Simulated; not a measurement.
# K2Tm2S4, PBEsol with spin-orbit coupling: a self-consistent calculation at fixed positions

Program: an electronic-structure code (development build), plane waves with its own PAW datasets. The cell is a known structure type with other elements put in, at an estimated volume. It was generated, and needn't be a real material.

## Input

Lengths are in Å, energies in eV and positions fractional. Keys for the starting density, mixing and convergence are left out.

```yaml
crystal:
  lattice:
    - [3.874261, 0.0, 0.0]
    - [-1.937131, 3.355212, 0.0]
    - [0.0, -4.47361, 14.721236]
  atoms:
    - { symbol: K, position: [0.0, 0.0, 0.0] }
    - { symbol: K, position: [0.0, 0.0, 0.5] }
    - { symbol: Tm, position: [0.5, 0.0, 0.25], spin: 2, spin_axis: [1.0, 0.0, 0.0] }
    - { symbol: Tm, position: [0.5, 0.0, 0.75], spin: 2, spin_axis: [1.0, 0.0, 0.0] }
    - { symbol: S, position: [0.23113, 0.46226, 0.346695] }
    - { symbol: S, position: [0.23113, 0.46226, 0.846695] }
    - { symbol: S, position: [0.76887, 0.53774, 0.153305] }
    - { symbol: S, position: [0.76887, 0.53774, 0.653305] }
kpoints:
  mp_grid: { grid: [5, 6, 2], shift: [0.0, 0.5, 0.5] }
magnetization:
  noncollinear: true
  spin_orbit: true
scf:
  occupations: { method: fermi_dirac }
hamiltonian:
  pseudopotentials: { kind: paw_fr }
  xc: pbesol
basis:
  ecutwfc: 420
```

## Result

- Free energy: -32206.4821 eV per cell, -4025.8103 eV per atom (its zero depends on the PAW datasets)
- Energy extrapolated to zero smearing: -32206.2795 eV per cell
- Valence electrons: 88
- k-points at the start of the run: 30
- Spin: spinor wavefunctions
- Total spin moment of the cell: about (2.6, -1.5, -1.1) μB

Electrons near each atom are the smooth valence density's integral over a sphere (radii in Å: K 1.40, Tm 1.40, S 1.32). The spheres may overlap, only waves up to 11 Å⁻¹ are summed, and the values aren't ionic charges. The spin moments are the program's own, under a smooth weight round each atom that overlaps its neighbours', so an atom can show some of a neighbour's spin and they needn't add up to the total.

| Atom | Electrons | Spin moment (x, y, z), μB |
|---|---|---|
| K 1 | 7.90 | 0.00, 0.00, 0.00 |
| K 2 | 7.90 | 0.00, 0.00, 0.00 |
| Tm 3 | 20.92 | 1.11, -0.65, -0.48 |
| Tm 4 | 20.92 | 1.11, -0.65, -0.48 |
| S 5 | 5.41 | 0.05, -0.03, -0.02 |
| S 6 | 5.41 | 0.05, -0.03, -0.02 |
| S 7 | 5.41 | 0.05, -0.03, -0.02 |
| S 8 | 5.41 | 0.05, -0.03, -0.02 |

Long-wave Fourier components of the smooth valence density, as its integral over the cell times exp(-iG·r), in electrons:

| h k l | d, Å | Re | Im |
|---|---|---|---|
| 0 0 2 | 7.361 | -34.0 | 0.00 |
| 0 0 4 | 3.680 | 35.6 | 0.00 |
| 0 1 -2 | 3.317 | -20.5 | 0.00 |
| 1 -1 0 | 3.317 | -20.5 | 0.00 |
| 1 0 0 | 3.317 | -20.5 | 0.00 |
| 0 1 0 | 3.210 | 31.6 | 0.00 |
| 1 -1 2 | 3.210 | 31.6 | 0.00 |
| 1 0 -2 | 3.210 | 31.6 | 0.00 |
| 0 1 -4 | 2.867 | 48.9 | 0.00 |
| 1 -1 -2 | 2.867 | 48.9 | 0.00 |
| 1 0 2 | 2.867 | 48.9 | 0.00 |
| 0 1 2 | 2.672 | -15.4 | 0.00 |
| 1 0 -4 | 2.672 | -15.4 | 0.00 |
| 1 -1 4 | 2.672 | -15.4 | 0.00 |

This state isn't known to be the ground state. An open f shell has many self-consistent states, and a run often ends in a higher one.
